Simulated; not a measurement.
# C2SnOH6, CAM-B3LYP: a self-consistent calculation at fixed positions

Program: an electronic-structure code (development build), plane waves with its own PAW datasets. The system is an isolated atom, molecule or cluster in a periodic box.

## Input

Lengths are in Å, energies in eV and positions fractional. Keys for the starting density, mixing and convergence are left out.

```yaml
crystal:
  lattice:
    - [11.283515, 0.0, 0.0]
    - [0.0, 13.219824, 0.0]
    - [0.0, 0.0, 15.102499]
  atoms:
    - { symbol: C, position: [0.515572202, 0.53261827, 0.640187623], spin: 0.25 }
    - { symbol: Sn, position: [0.525765196, 0.531771455, 0.5171034], spin: 0.25 }
    - { symbol: O, position: [0.473504044, 0.408689296, 0.44489567], spin: 0.25 }
    - { symbol: C, position: [0.473067221, 0.436222718, 0.353250478], spin: 0.25 }
    - { symbol: H, position: [0.481788248, 0.466172185, 0.67623082] }
    - { symbol: H, position: [0.54332519, 0.589837704, 0.680045356] }
    - { symbol: H, position: [0.584689769, 0.632922461, 0.468349242] }
    - { symbol: H, position: [0.415310231, 0.497324572, 0.345650178] }
    - { symbol: H, position: [0.557321641, 0.45537061, 0.335748241] }
    - { symbol: H, position: [0.442022843, 0.367077539, 0.319954644] }
kpoints:
  mp_grid: { grid: [1, 1, 1], shift: [0, 0, 0] }
magnetization:
  spin_polarized: true
scf:
  occupations: { method: gaussian, width: 0.0973 }
hamiltonian:
  pseudopotentials: { kind: paw }
  xc: cam_b3lyp
basis:
  ecutwfc: 420
total_charge: 1
```

## Result

- Free energy: -7203.2818 eV per cell, -720.3282 eV per atom (its zero depends on the PAW datasets)
- Valence electrons: 33
- k-points at the start of the run: 1
- Spin: collinear
- Total spin moment of the cell: about 1.0 μB

Electrons near each atom are the smooth valence density's integral over a sphere (radii in Å: C 1.06, Sn 1.40, O 0.95, H 0.66). The spheres may overlap, only waves up to 11 Å⁻¹ are summed, and the values aren't ionic charges. The spin moments are the program's own, from other spheres that don't overlap.

| Atom | Electrons | Spin moment, μB |
|---|---|---|
| C 1 | 4.27 | 0.13 |
| Sn 2 | 12.62 | 0.01 |
| O 3 | 5.75 | 0.04 |
| C 4 | 4.86 | 0.00 |
| H 5 | 0.83 | -0.01 |
| H 6 | 0.95 | 0.00 |
| H 7 | 0.65 | -0.01 |
| H 8 | 0.95 | 0.00 |
| H 9 | 0.99 | 0.00 |
| H 10 | 0.86 | 0.00 |

Long-wave Fourier components of the smooth valence density, as its integral over the cell times exp(-iG·r), in electrons:

| h k l | d, Å | Re | Im |
|---|---|---|---|
| 0 0 1 | 15.102 | -26.6 | -1.75 |
| 0 1 0 | 13.220 | -29.7 | -1.46 |
| 1 0 0 | 11.284 | -31.2 | 0.93 |
| 0 1 1 | 9.947 | 19.9 | 1.69 |
| 0 1 -1 | 9.947 | 28.1 | -0.37 |
| 1 0 1 | 9.039 | 23.4 | 0.29 |
| 1 0 -1 | 9.039 | 26.9 | -2.68 |
| 1 1 0 | 8.582 | 26.2 | 0.51 |
| 1 -1 0 | 8.582 | 30.0 | -2.40 |
| 0 0 2 | 7.551 | 13.2 | 2.33 |
| 1 1 1 | 7.462 | -15.8 | -0.02 |
| 1 1 -1 | 7.462 | -26.6 | 0.91 |
| 1 -1 1 | 7.462 | -26.6 | 0.69 |
| 1 -1 -1 | 7.462 | -22.0 | 3.04 |

This state isn't known to be the ground state.
